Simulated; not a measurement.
# Bi10Ba4, a composed functional: a self-consistent calculation at fixed positions

Program: an electronic-structure code (development build), plane waves with its own PAW datasets. The cell is a known structure type with other elements put in, at an estimated volume. It was generated, and needn't be a real material.

## Input

Lengths are in Å, energies in eV and positions fractional. Keys for the starting density, mixing and convergence are left out.

```yaml
crystal:
  lattice:
    - [0.0, 6.550127, 0.0]
    - [8.335046, -3.275064, 0.0]
    - [0.977706, 0.0, -7.213252]
  atoms:
    - { symbol: Bi, position: [0.192, 0.198, 0.564] }
    - { symbol: Bi, position: [0.994, 0.802, 0.936] }
    - { symbol: Bi, position: [0.808, 0.802, 0.436] }
    - { symbol: Bi, position: [0.006, 0.198, 0.064] }
    - { symbol: Bi, position: [0.818, 0.444, 0.7] }
    - { symbol: Bi, position: [0.374, 0.556, 0.8] }
    - { symbol: Bi, position: [0.182, 0.556, 0.3] }
    - { symbol: Bi, position: [0.626, 0.444, 0.2] }
    - { symbol: Bi, position: [0.591, 0.0, 0.75] }
    - { symbol: Bi, position: [0.409, 0.0, 0.25] }
    - { symbol: Ba, position: [0.4163, 0.2246, 0.9257] }
    - { symbol: Ba, position: [0.1917, 0.7754, 0.5743] }
    - { symbol: Ba, position: [0.5837, 0.7754, 0.0743] }
    - { symbol: Ba, position: [0.8083, 0.2246, 0.4257] }
kpoints:
  mp_grid: { grid: [3, 2, 3], shift: [0.0, 0.0, 0.5] }
magnetization:
  spin_polarized: false
scf:
  occupations: { method: fermi_dirac }
  lower_state_search: "off"
hamiltonian:
  pseudopotentials: { kind: paw }
  xc: { exchange: slater, correlation: pbe }
basis:
  ecutwfc: 420
```

## Result

- Free energy: -142735.1160 eV per cell, -10195.3654 eV per atom (its zero depends on the PAW datasets)
- Energy extrapolated to zero smearing: -142734.8943 eV per cell
- Valence electrons: 190
- k-points at the start of the run: 10
- Spin: not polarised

Electrons near each atom are the smooth valence density's integral over a sphere (radii in Å: Bi 1.40, Ba 1.40). The spheres may overlap, only waves up to 11 Å⁻¹ are summed, and the values aren't ionic charges.

| Atom | Electrons |
|---|---|
| Bi 1 | 12.86 |
| Bi 2 | 12.86 |
| Bi 3 | 12.86 |
| Bi 4 | 12.86 |
| Bi 5 | 12.89 |
| Bi 6 | 12.89 |
| Bi 7 | 12.89 |
| Bi 8 | 12.89 |
| Bi 9 | 13.00 |
| Bi 10 | 13.00 |
| Ba 11 | 7.79 |
| Ba 12 | 7.79 |
| Ba 13 | 7.79 |
| Ba 14 | 7.79 |

Long-wave Fourier components of the smooth valence density, as its integral over the cell times exp(-iG·r), in electrons:

| h k l | d, Å | Re | Im |
|---|---|---|---|
| 0 1 0 | 8.259 | -0.98 | 0.00 |
| 1 0 0 | 6.089 | -1.97 | 0.00 |
| 1 -1 0 | 6.089 | -1.97 | 0.00 |
| 1 0 1 | 4.771 | -8.63 | 0.00 |
| 1 -1 -1 | 4.771 | 8.64 | 0.00 |
| 1 -1 1 | 4.543 | 7.26 | 0.00 |
| 1 0 -1 | 4.543 | -7.25 | 0.00 |
| 1 1 0 | 4.215 | -6.60 | 0.00 |
| 1 -2 0 | 4.215 | -6.59 | 0.00 |
| 0 2 0 | 4.130 | -1.37 | 0.00 |
| 1 1 1 | 3.814 | 3.71 | 0.00 |
| 1 -2 -1 | 3.814 | -3.72 | 0.00 |
| 0 0 2 | 3.607 | -12.1 | 0.00 |
| 1 1 -1 | 3.486 | 16.8 | 0.00 |

This state isn't known to be the ground state.
